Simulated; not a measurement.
# C2F2H4, a composed functional: a self-consistent calculation at fixed positions

Program: an electronic-structure code (development build), plane waves with its own PAW datasets. The system is an isolated atom, molecule or cluster in a periodic box.

## Input

Lengths are in Å, energies in eV and positions fractional. Keys for the starting density, mixing and convergence are left out.

```yaml
crystal:
  lattice:
    - [14.588769, 0.0, 0.0]
    - [0.0, 14.585296, 0.0]
    - [0.0, 0.0, 13.849804]
  atoms:
    - { symbol: C, position: [0.474258432, 0.549376703, 0.483184536] }
    - { symbol: C, position: [0.524730938, 0.456821476, 0.508572855] }
    - { symbol: F, position: [0.446098626, 0.592122144, 0.567778252] }
    - { symbol: F, position: [0.405188068, 0.539216162, 0.426807118] }
    - { symbol: H, position: [0.522153686, 0.594715453, 0.448783576] }
    - { symbol: H, position: [0.498579988, 0.434564482, 0.573192882] }
    - { symbol: H, position: [0.501192216, 0.405284547, 0.453774344] }
    - { symbol: H, position: [0.594811932, 0.461908057, 0.505555008] }
kpoints:
  mp_grid: { grid: [1, 1, 1], shift: [0, 0, 0] }
magnetization:
  spin_polarized: false
scf:
  occupations: { method: fermi_dirac }
hamiltonian:
  pseudopotentials: { kind: paw }
  xc: { exchange: pbe, correlation: pbe, exx: { coeff: 0.13 } }
basis:
  ecutwfc: 420
```

## Result

- Free energy: -2181.8256 eV per cell, -272.7282 eV per atom (its zero depends on the PAW datasets)
- Valence electrons: 26
- k-points at the start of the run: 1
- Spin: not polarised

Electrons near each atom are the smooth valence density's integral over a sphere (radii in Å: C 1.06, F 0.96, H 0.66). The spheres may overlap, only waves up to 11 Å⁻¹ are summed, and the values aren't ionic charges.

| Atom | Electrons |
|---|---|
| C 1 | 5.42 |
| C 2 | 4.71 |
| F 3 | 6.83 |
| F 4 | 6.94 |
| H 5 | 0.93 |
| H 6 | 0.96 |
| H 7 | 0.84 |
| H 8 | 0.96 |

Long-wave Fourier components of the smooth valence density, as its integral over the cell times exp(-iG·r), in electrons:

| h k l | d, Å | Re | Im |
|---|---|---|---|
| 1 0 0 | 14.589 | -23.7 | -5.64 |
| 0 1 0 | 14.585 | -23.4 | 5.07 |
| 0 0 1 | 13.850 | -23.9 | -0.47 |
| 1 1 0 | 10.315 | 23.9 | 0.59 |
| 1 -1 0 | 10.315 | 18.7 | 9.62 |
| 1 0 1 | 10.044 | 21.0 | 5.05 |
| 1 0 -1 | 10.044 | 22.7 | 4.85 |
| 0 1 1 | 10.043 | 21.1 | -3.72 |
| 0 1 -1 | 10.043 | 22.1 | -5.28 |
| 1 1 1 | 8.273 | -20.6 | -0.74 |
| 1 1 -1 | 8.273 | -23.5 | -0.18 |
| 1 -1 1 | 8.273 | -16.9 | -9.00 |
| 1 -1 -1 | 8.273 | -17.7 | -7.97 |
| 2 0 0 | 7.294 | 17.6 | 9.45 |

This state isn't known to be the ground state.
